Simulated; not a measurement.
# O6Pb2TeMg, a composed functional: a self-consistent calculation at fixed positions

Program: an electronic-structure code (development build), plane waves with its own PAW datasets. The cell matches entry 1008899 of the Crystallography Open Database, at 1.024 times its volume per atom.

## Input

Lengths are in Å, energies in eV and positions fractional. Keys for the starting density, mixing and convergence are left out.

```yaml
crystal:
  lattice:
    - [0.0, 4.023622, 4.023622]
    - [4.023622, 0.0, 4.023622]
    - [4.023622, 4.023622, 0.0]
  atoms:
    - { symbol: O, position: [0.7393, 0.2607, 0.2607] }
    - { symbol: O, position: [0.2607, 0.7393, 0.2607] }
    - { symbol: O, position: [0.2607, 0.7393, 0.7393] }
    - { symbol: O, position: [0.7393, 0.2607, 0.7393] }
    - { symbol: O, position: [0.2607, 0.2607, 0.7393] }
    - { symbol: O, position: [0.7393, 0.7393, 0.2607] }
    - { symbol: Pb, position: [0.25, 0.25, 0.25] }
    - { symbol: Pb, position: [0.75, 0.75, 0.75] }
    - { symbol: Te, position: [0.5, 0.5, 0.5] }
    - { symbol: Mg, position: [0.0, 0.0, 0.0] }
kpoints:
  mp_grid: { grid: [2, 2, 2], shift: [0, 0, 0] }
magnetization:
  spin_polarized: false
scf:
  occupations: { method: gaussian, width: 0.0104 }
hamiltonian:
  pseudopotentials: { kind: paw }
  xc: { exchange: pbe, correlation: pbe, exx: { coeff: 0.256 } }
basis:
  ecutwfc: 420
```

## Result

The hybrid ran on the mesh above. Its free energy and density were then corrected to a 4×4×4 mesh, by adding the change that a PBE run showed between the two meshes.

- Free energy: -36124.6997 eV per cell, -3612.4700 eV per atom (its zero depends on the PAW datasets)
- Valence electrons: 90
- k-points at the start of the run: 3
- Spin: not polarised

Electrons near each atom are the smooth valence density's integral over a sphere (radii in Å: O 0.95, Pb 1.40, Te 1.40, Mg 1.40). The spheres may overlap, only waves up to 11 Å⁻¹ are summed, and the values aren't ionic charges.

| Atom | Electrons |
|---|---|
| O 1 | 5.76 |
| O 2 | 5.76 |
| O 3 | 5.76 |
| O 4 | 5.76 |
| O 5 | 5.76 |
| O 6 | 5.76 |
| Pb 7 | 11.69 |
| Pb 8 | 11.69 |
| Te 9 | 15.34 |
| Mg 10 | 9.45 |

Long-wave Fourier components of the smooth valence density, as its integral over the cell times exp(-iG·r), in electrons:

| h k l | d, Å | Re | Im |
|---|---|---|---|
| 0 0 1 | 4.646 | -5.96 | 0.00 |
| 0 1 0 | 4.646 | -5.96 | 0.00 |
| 1 0 0 | 4.646 | -5.96 | 0.00 |
| 1 1 1 | 4.646 | -5.96 | 0.00 |
| 0 1 1 | 4.024 | 10.7 | 0.00 |
| 1 0 1 | 4.024 | 10.7 | 0.00 |
| 1 1 0 | 4.024 | 10.7 | 0.00 |
| 0 1 -1 | 2.845 | 21.0 | 0.00 |
| 1 0 -1 | 2.845 | 21.0 | 0.00 |
| 1 1 2 | 2.845 | 21.0 | 0.00 |
| 1 2 1 | 2.845 | 21.0 | 0.00 |
| 1 -1 0 | 2.845 | 21.0 | 0.00 |
| 2 1 1 | 2.845 | 21.0 | 0.00 |
| 0 1 2 | 2.426 | -0.60 | 0.00 |

This state isn't known to be the ground state.
